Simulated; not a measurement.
# IrCd2Na3O6, a composed functional: a self-consistent calculation at fixed positions

Program: an electronic-structure code (development build), plane waves with its own PAW datasets. The cell is disordered. It was generated, and needn't be a real material.

## Input

Lengths are in Å, energies in eV and positions fractional. Keys for the starting density, mixing and convergence are left out.

```yaml
crystal:
  lattice:
    - [5.398845, 0.010437, -0.508478]
    - [0.349426, 5.106758, -0.278793]
    - [0.251144, -1.068932, 5.478539]
  atoms:
    - { symbol: Ir, position: [0.74366, 0.011355, 0.629081] }
    - { symbol: Cd, position: [0.778674, 0.375305, 0.145249] }
    - { symbol: Cd, position: [0.920234, 0.562166, 0.727293] }
    - { symbol: Na, position: [0.131057, 0.772024, 0.349492] }
    - { symbol: Na, position: [0.453029, 0.701645, 0.910369] }
    - { symbol: Na, position: [0.290134, 0.2184, 0.185543] }
    - { symbol: O, position: [0.491531, 0.253336, 0.858499] }
    - { symbol: O, position: [0.033578, 0.207262, 0.851866] }
    - { symbol: O, position: [0.275478, 0.464187, 0.569115] }
    - { symbol: O, position: [0.585925, 0.373474, 0.482588] }
    - { symbol: O, position: [0.682205, 0.80056, 0.263335] }
    - { symbol: O, position: [0.965334, 0.20782, 0.429162] }
kpoints:
  mp_grid: { grid: [4, 4, 4], shift: [0.0, 0.0, 0.5] }
magnetization:
  spin_polarized: false
scf:
  occupations: { method: fermi_dirac }
  lower_state_search: "off"
hamiltonian:
  pseudopotentials: { kind: paw }
  xc: { exchange: r2scan, correlation: pbe }
basis:
  ecutwfc: 500
```

## Result

- Free energy: -36348.5962 eV per cell, -3029.0497 eV per atom (its zero depends on the PAW datasets)
- Energy extrapolated to zero smearing: -36348.5548 eV per cell
- Valence electrons: 120
- k-points at the start of the run: 32
- Spin: not polarised

Electrons near each atom are the smooth valence density's integral over a sphere (radii in Å: Ir 1.40, Cd 1.40, Na 1.40, O 0.95). The spheres may overlap, only waves up to 11 Å⁻¹ are summed, and the values aren't ionic charges.

| Atom | Electrons |
|---|---|
| Ir 1 | 15.91 |
| Cd 2 | 19.08 |
| Cd 3 | 19.09 |
| Na 4 | 8.46 |
| Na 5 | 8.54 |
| Na 6 | 8.64 |
| O 7 | 5.62 |
| O 8 | 5.64 |
| O 9 | 5.54 |
| O 10 | 5.53 |
| O 11 | 5.63 |
| O 12 | 5.66 |

Long-wave Fourier components of the smooth valence density, as its integral over the cell times exp(-iG·r), in electrons:

| h k l | d, Å | Re | Im |
|---|---|---|---|
| 0 0 1 | 5.420 | -5.59 | 6.89 |
| 1 0 0 | 5.405 | 11.0 | 26.0 |
| 0 1 0 | 4.965 | -18.4 | -14.9 |
| 0 1 -1 | 4.192 | 0.31 | -3.04 |
| 1 0 -1 | 3.887 | -3.97 | -6.54 |
| 1 1 0 | 3.782 | -1.64 | -2.61 |
| 1 0 1 | 3.770 | -13.8 | 3.59 |
| 1 -1 0 | 3.543 | -10.8 | -2.80 |
| 1 1 -1 | 3.447 | 11.7 | -9.81 |
| 0 1 1 | 3.291 | -13.7 | -8.51 |
| 1 -1 1 | 3.193 | -12.0 | -10.4 |
| 1 1 1 | 2.843 | -13.1 | -32.5 |
| 1 -1 -1 | 2.781 | 8.26 | -2.86 |
| 0 0 2 | 2.710 | -16.3 | -7.49 |

This state isn't known to be the ground state.
